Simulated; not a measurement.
# Zr2O2Si2, a composed functional: a self-consistent calculation at fixed positions

Program: an electronic-structure code (development build), plane waves with its own PAW datasets. The cell is strained, with displaced atoms. It was generated, and needn't be a real material.

## Input

Lengths are in Å, energies in eV and positions fractional. Keys for the starting density, mixing and convergence are left out.

```yaml
crystal:
  lattice:
    - [3.477748, 0.071721, 0.022074]
    - [0.071721, 3.622658, -0.082274]
    - [0.049729, -0.18535, 7.729543]
  atoms:
    - { symbol: Zr, position: [0.978006, 0.484195, 0.278173] }
    - { symbol: Zr, position: [0.5338, 0.992695, 0.725402] }
    - { symbol: O, position: [0.136665, 0.529884, 0.578012] }
    - { symbol: O, position: [0.539823, 0.006733, 0.34121] }
    - { symbol: Si, position: [0.977245, 0.077734, 0.982834] }
    - { symbol: Si, position: [0.525902, 0.503446, 0.041489] }
kpoints:
  mp_grid: { grid: [3, 3, 1], shift: [0, 0, 0] }
magnetization:
  spin_polarized: false
scf:
  occupations: { method: gaussian, width: 0.1132 }
hamiltonian:
  pseudopotentials: { kind: paw }
  xc: { exchange: pbe, correlation: pbe, exx: { coeff: 0.425 } }
basis:
  ecutwfc: 420
```

## Result

The hybrid ran on the mesh above. Its free energy and density were then corrected to a 5×5×3 mesh, by adding the change that a PBE run showed between the two meshes.

- Free energy: -10784.0332 eV per cell, -1797.3389 eV per atom (its zero depends on the PAW datasets)
- Valence electrons: 44
- k-points at the start of the run: 5
- Spin: not polarised

Electrons near each atom are the smooth valence density's integral over a sphere (radii in Å: Zr 1.40, O 0.95, Si 1.40). The spheres may overlap, only waves up to 11 Å⁻¹ are summed, and the values aren't ionic charges.

| Atom | Electrons |
|---|---|
| Zr 1 | 9.85 |
| Zr 2 | 9.65 |
| O 3 | 5.56 |
| O 4 | 5.58 |
| Si 5 | 3.79 |
| Si 6 | 3.82 |

Long-wave Fourier components of the smooth valence density, as its integral over the cell times exp(-iG·r), in electrons:

| h k l | d, Å | Re | Im |
|---|---|---|---|
| 0 0 1 | 7.723 | -5.14 | -2.62 |
| 0 0 2 | 3.861 | -9.80 | 0.23 |
| 0 1 0 | 3.617 | -0.16 | -0.48 |
| 1 0 0 | 3.475 | -1.43 | 0.32 |
| 0 1 -1 | 3.337 | 3.06 | -8.39 |
| 0 1 1 | 3.218 | 0.11 | 5.38 |
| 1 0 1 | 3.186 | 1.96 | -3.52 |
| 1 0 -1 | 3.153 | -2.62 | 8.77 |
| 0 1 -2 | 2.704 | -5.23 | -4.31 |
| 1 0 2 | 2.602 | -0.30 | -5.90 |
| 0 1 2 | 2.580 | -2.87 | 4.94 |
| 0 0 3 | 2.574 | 8.57 | 2.97 |
| 1 0 -2 | 2.565 | 6.52 | -1.08 |
| 1 1 0 | 2.559 | -13.9 | 3.94 |

This state isn't known to be the ground state.
